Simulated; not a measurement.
# Se4In2Tl2, a composed functional: a self-consistent calculation at fixed positions

Program: an electronic-structure code (development build), plane waves with its own PAW datasets. The cell is strained, with displaced atoms. It was generated, and needn't be a real material.

## Input

Lengths are in Å, energies in eV and positions fractional. Keys for the starting density, mixing and convergence are left out.

```yaml
crystal:
  lattice:
    - [-4.016013, 3.87278, 3.434569]
    - [4.078754, -3.972706, 3.625689]
    - [4.063062, 4.019755, -3.551974]
  atoms:
    - { symbol: Se, position: [0.649955, 0.158248, 0.837127] }
    - { symbol: Se, position: [0.115911, 0.278551, 0.503677] }
    - { symbol: Se, position: [0.316123, 0.788904, 0.115705] }
    - { symbol: Se, position: [0.816953, 0.67803, 0.463221] }
    - { symbol: In, position: [0.263991, 0.275303, 0.006308] }
    - { symbol: In, position: [0.684103, 0.690471, 0.963774] }
    - { symbol: Tl, position: [0.794034, 0.283884, 0.493798] }
    - { symbol: Tl, position: [0.232708, 0.741853, 0.479684] }
kpoints:
  mp_grid: { grid: [2, 2, 2], shift: [0, 0, 0] }
magnetization:
  spin_polarized: false
scf:
  occupations: { method: gaussian, width: 0.0208 }
hamiltonian:
  pseudopotentials: { kind: paw }
  xc:
    exchange: pbe
    correlation: pbe
    exx: { coeff: 0.246, omega: 0.282 }
basis:
  ecutwfc: 420
```

## Result

The hybrid ran on the mesh above. Its free energy and density were then corrected to a 4×4×3 mesh, by adding the change that a PBE run showed between the two meshes.

- Free energy: -55979.4724 eV per cell, -6997.4340 eV per atom (its zero depends on the PAW datasets)
- Valence electrons: 116
- k-points at the start of the run: 8
- Spin: not polarised

Electrons near each atom are the smooth valence density's integral over a sphere (radii in Å: Se 1.40, In 1.40, Tl 1.40). The spheres may overlap, only waves up to 11 Å⁻¹ are summed, and the values aren't ionic charges.

| Atom | Electrons |
|---|---|
| Se 1 | 14.91 |
| Se 2 | 15.41 |
| Se 3 | 14.89 |
| Se 4 | 15.01 |
| In 5 | 11.25 |
| In 6 | 11.25 |
| Tl 7 | 11.61 |
| Tl 8 | 11.32 |

Long-wave Fourier components of the smooth valence density, as the integral over the cell of the density times exp(-iG·r), in electrons:

| h k l | d, Å | Re | Im |
|---|---|---|---|
| 0 0 1 | 5.700 | -9.65 | 0.03 |
| 1 -1 0 | 5.631 | -11.2 | 4.15 |
| 0 1 0 | 5.381 | -5.78 | 0.31 |
| 0 1 -1 | 5.338 | -8.34 | -0.40 |
| 1 0 -1 | 5.285 | -14.8 | -2.14 |
| 1 0 0 | 5.185 | 1.01 | 0.78 |
| 1 -1 -1 | 4.070 | 5.90 | 1.86 |
| 1 -1 1 | 3.945 | 4.50 | -0.21 |
| 1 1 -1 | 3.529 | 14.4 | 9.22 |
| 1 -2 0 | 3.245 | -31.8 | 3.22 |
| 0 1 1 | 3.235 | 26.9 | 7.89 |
| 1 0 -2 | 3.228 | 40.5 | -4.47 |
| 0 1 -2 | 3.207 | -23.9 | 3.13 |
| 1 -2 1 | 3.203 | 30.2 | -0.29 |

This state isn't known to be the ground state.
